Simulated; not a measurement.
# Ba2Cl4, PBE: a self-consistent calculation at fixed positions

Program: an electronic-structure code (development build), plane waves with its own PAW datasets. The cell is strained, with displaced atoms. It was generated, and needn't be a real material.

## Input

Lengths are in Å, energies in eV and positions fractional. Keys for the starting density, mixing and convergence are left out.

```yaml
crystal:
  lattice:
    - [-3.649749, 7.35866, 3.724337]
    - [3.675426, 0.017614, 3.714787]
    - [3.678003, 3.685939, 0.015036]
  atoms:
    - { symbol: Ba, position: [0.99448, 0.067943, 0.976691] }
    - { symbol: Ba, position: [0.497, 0.525665, 0.011137] }
    - { symbol: Cl, position: [0.132192, 0.377892, 0.195042] }
    - { symbol: Cl, position: [0.611858, 0.917205, 0.260371] }
    - { symbol: Cl, position: [0.399922, 0.10753, 0.762368] }
    - { symbol: Cl, position: [0.883267, 0.601202, 0.745984] }
kpoints:
  mp_grid: { grid: [2, 4, 4], shift: [0.5, 0.0, 0.5] }
magnetization:
  spin_polarized: false
scf:
  occupations: { method: fermi_dirac, width: 0.1271 }
  lower_state_search: "off"
hamiltonian:
  pseudopotentials: { kind: paw }
  xc: pbe
basis:
  ecutwfc: 420
```

## Result

- Free energy: -16232.0582 eV per cell, -2705.3430 eV per atom (its zero depends on the PAW datasets)
- Energy extrapolated to zero smearing: -16232.0582 eV per cell
- Valence electrons: 48
- k-points at the start of the run: 16
- Spin: not polarised

Electrons near each atom are the smooth valence density's integral over a sphere (radii in Å: Ba 1.40, Cl 1.28). The spheres may overlap, only waves up to 11 Å⁻¹ are summed, and the values aren't ionic charges.

| Atom | Electrons |
|---|---|
| Ba 1 | 7.35 |
| Ba 2 | 7.33 |
| Cl 3 | 6.25 |
| Cl 4 | 6.24 |
| Cl 5 | 6.25 |
| Cl 6 | 6.27 |

Long-wave Fourier components of the smooth valence density, as the integral over the cell of the density times exp(-iG·r), in electrons:

| h k l | d, Å | Re | Im |
|---|---|---|---|
| 1 0 0 | 8.508 | -1.05 | 0.06 |
| 0 1 0 | 4.461 | 0.24 | -2.68 |
| 0 1 1 | 4.442 | -1.90 | -3.17 |
| 1 0 1 | 4.436 | 0.27 | -0.22 |
| 1 1 1 | 4.274 | 10.6 | -2.78 |
| 2 0 0 | 4.254 | 13.5 | 0.39 |
| 0 0 1 | 4.251 | 12.7 | 0.71 |
| 1 -1 0 | 4.247 | 6.35 | 3.38 |
| 1 1 0 | 3.710 | -9.14 | -1.63 |
| 2 0 1 | 3.678 | -8.39 | 1.36 |
| 1 -1 -1 | 3.670 | -8.26 | 4.37 |
| 2 1 1 | 3.401 | -0.12 | 2.03 |
| 1 0 -1 | 3.380 | 1.36 | -2.58 |
| 2 -1 0 | 3.365 | 1.87 | 0.28 |

This state isn't known to be the ground state.
